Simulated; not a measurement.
# Rb2O6Li2H2, a composed functional: a self-consistent calculation at fixed positions

Program: an electronic-structure code (development build), plane waves with its own PAW datasets. The cell is a known structure type with other elements put in, at an estimated volume. It was generated, and needn't be a real material.

## Input

Lengths are in Å, energies in eV and positions fractional. Keys for the starting density, mixing and convergence are left out.

```yaml
crystal:
  lattice:
    - [-0.287439, 5.988657, 0.0]
    - [7.552598, 2.994328, 0.0]
    - [0.99582, 0.000855, -3.965686]
  atoms:
    - { symbol: Rb, position: [0.32784, 0.32442, 0.70458] }
    - { symbol: Rb, position: [0.67216, 0.67558, 0.29542] }
    - { symbol: O, position: [0.80039, 0.37622, 0.9043] }
    - { symbol: O, position: [0.19961, 0.62378, 0.0957] }
    - { symbol: O, position: [0.71836, 0.15088, 0.2702] }
    - { symbol: O, position: [0.28164, 0.84912, 0.7298] }
    - { symbol: O, position: [0.10068, 0.15664, 0.2655] }
    - { symbol: O, position: [0.89932, 0.84336, 0.7345] }
    - { symbol: Li, position: [0.8801, 0.232, 0.138] }
    - { symbol: Li, position: [0.1199, 0.768, 0.862] }
    - { symbol: H, position: [0.808599, 0.044301, 0.45357] }
    - { symbol: H, position: [0.191401, 0.955699, 0.54643] }
kpoints:
  mp_grid: { grid: [3, 3, 5], shift: [0.0, 0.5, 0.0] }
magnetization:
  spin_polarized: false
scf:
  occupations: { method: methfessel_paxton, width: 0.0248 }
  lower_state_search: "off"
hamiltonian:
  pseudopotentials: { kind: paw }
  xc: { exchange: slater, correlation: pbe }
basis:
  ecutwfc: 420
```

## Result

- Free energy: -9945.7846 eV per cell, -828.8154 eV per atom (its zero depends on the PAW datasets)
- Energy extrapolated to zero smearing: -9945.7845 eV per cell
- Valence electrons: 62
- k-points at the start of the run: 23
- Spin: not polarised

Electrons near each atom are the smooth valence density's integral over a sphere (radii in Å: Rb 1.40, O 0.95, Li 1.40, H 0.66). The spheres may overlap, only waves up to 11 Å⁻¹ are summed, and the values aren't ionic charges.

| Atom | Electrons |
|---|---|
| Rb 1 | 7.42 |
| Rb 2 | 7.42 |
| O 3 | 5.46 |
| O 4 | 5.46 |
| O 5 | 5.70 |
| O 6 | 5.70 |
| O 7 | 5.44 |
| O 8 | 5.44 |
| Li 9 | 11.12 |
| Li 10 | 11.12 |
| H 11 | 0.97 |
| H 12 | 0.97 |

Long-wave Fourier components of the smooth valence density, as its integral over the cell times exp(-iG·r), in electrons:

| h k l | d, Å | Re | Im |
|---|---|---|---|
| 0 1 0 | 7.457 | 0.30 | 0.00 |
| 1 0 0 | 5.649 | 7.95 | 0.00 |
| 1 1 0 | 5.470 | 8.90 | 0.00 |
| 0 0 1 | 3.966 | 4.66 | 0.00 |
| 0 1 1 | 3.919 | -13.2 | 0.00 |
| 1 -1 0 | 3.916 | -0.40 | 0.00 |
| 1 2 0 | 3.740 | 1.08 | 0.00 |
| 0 2 0 | 3.728 | -16.3 | 0.00 |
| 1 0 -1 | 3.396 | -4.48 | 0.00 |
| 1 1 1 | 3.357 | -1.23 | 0.00 |
| 0 1 -1 | 3.194 | 0.75 | 0.00 |
| 0 2 1 | 3.122 | -30.3 | 0.00 |
| 1 0 1 | 3.114 | 13.0 | 0.00 |
| 1 -1 -1 | 3.099 | -22.2 | 0.00 |

This state isn't known to be the ground state.
